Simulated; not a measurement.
# Zn2P2Ca, HSE06: a self-consistent calculation at fixed positions

Program: an electronic-structure code (development build), plane waves with its own PAW datasets. The cell is strained, with displaced atoms. It was generated, and needn't be a real material.

## Input

Lengths are in Å, energies in eV and positions fractional. Keys for the starting density, mixing and convergence are left out.

```yaml
crystal:
  lattice:
    - [1.9488, 3.499391, -0.001743]
    - [-2.015203, 3.537729, -0.04054]
    - [0.06568, -0.041327, 6.59271]
  atoms:
    - { symbol: Zn, position: [0.314631, 0.350522, 0.61215] }
    - { symbol: Zn, position: [0.695222, 0.63312, 0.390088] }
    - { symbol: P, position: [0.242345, 0.512182, 0.274549] }
    - { symbol: P, position: [0.596795, 0.615419, 0.731908] }
    - { symbol: Ca, position: [0.999805, 0.037466, 0.990767] }
kpoints:
  mp_grid: { grid: [4, 3, 2], shift: [0, 0, 0] }
magnetization:
  spin_polarized: false
scf:
  occupations: { method: fermi_dirac, width: 0.0103 }
hamiltonian:
  pseudopotentials: { kind: paw }
  xc: hse06
basis:
  ecutwfc: 420
```

## Result

The hybrid ran on the mesh above. Its free energy and density were then corrected to a 5×5×3 mesh, by adding the change that a PBE run showed between the two meshes.

- Free energy: -9969.6985 eV per cell, -1993.9397 eV per atom (its zero depends on the PAW datasets)
- Valence electrons: 44
- k-points at the start of the run: 14
- Spin: not polarised

Electrons near each atom are the smooth valence density's integral over a sphere (radii in Å: Zn 1.40, P 1.39, Ca 1.40). The spheres may overlap, only waves up to 11 Å⁻¹ are summed, and the values aren't ionic charges.

| Atom | Electrons |
|---|---|
| Zn 1 | 11.69 |
| Zn 2 | 11.79 |
| P 3 | 4.94 |
| P 4 | 4.96 |
| Ca 5 | 8.52 |

Long-wave Fourier components of the smooth valence density, as its integral over the cell times exp(-iG·r), in electrons:

| h k l | d, Å | Re | Im |
|---|---|---|---|
| 0 0 1 | 6.591 | -9.37 | 0.62 |
| 1 1 0 | 3.518 | -2.09 | -1.59 |
| 0 1 0 | 3.481 | -9.65 | -0.22 |
| 1 0 0 | 3.425 | -2.21 | -0.87 |
| 0 0 2 | 3.296 | 4.74 | 0.84 |
| 1 1 -1 | 3.119 | 17.5 | -1.79 |
| 0 1 -1 | 3.108 | 6.85 | -2.30 |
| 1 1 1 | 3.088 | 6.36 | -0.70 |
| 1 0 1 | 3.053 | 17.8 | -1.76 |
| 0 1 1 | 3.049 | 21.6 | -0.02 |
| 1 0 -1 | 3.026 | 3.36 | 1.63 |
| 0 1 -2 | 2.421 | 15.4 | -1.50 |
| 1 1 -2 | 2.420 | -9.48 | -2.00 |
| 1 1 2 | 2.391 | 15.1 | -0.53 |

This state isn't known to be the ground state.
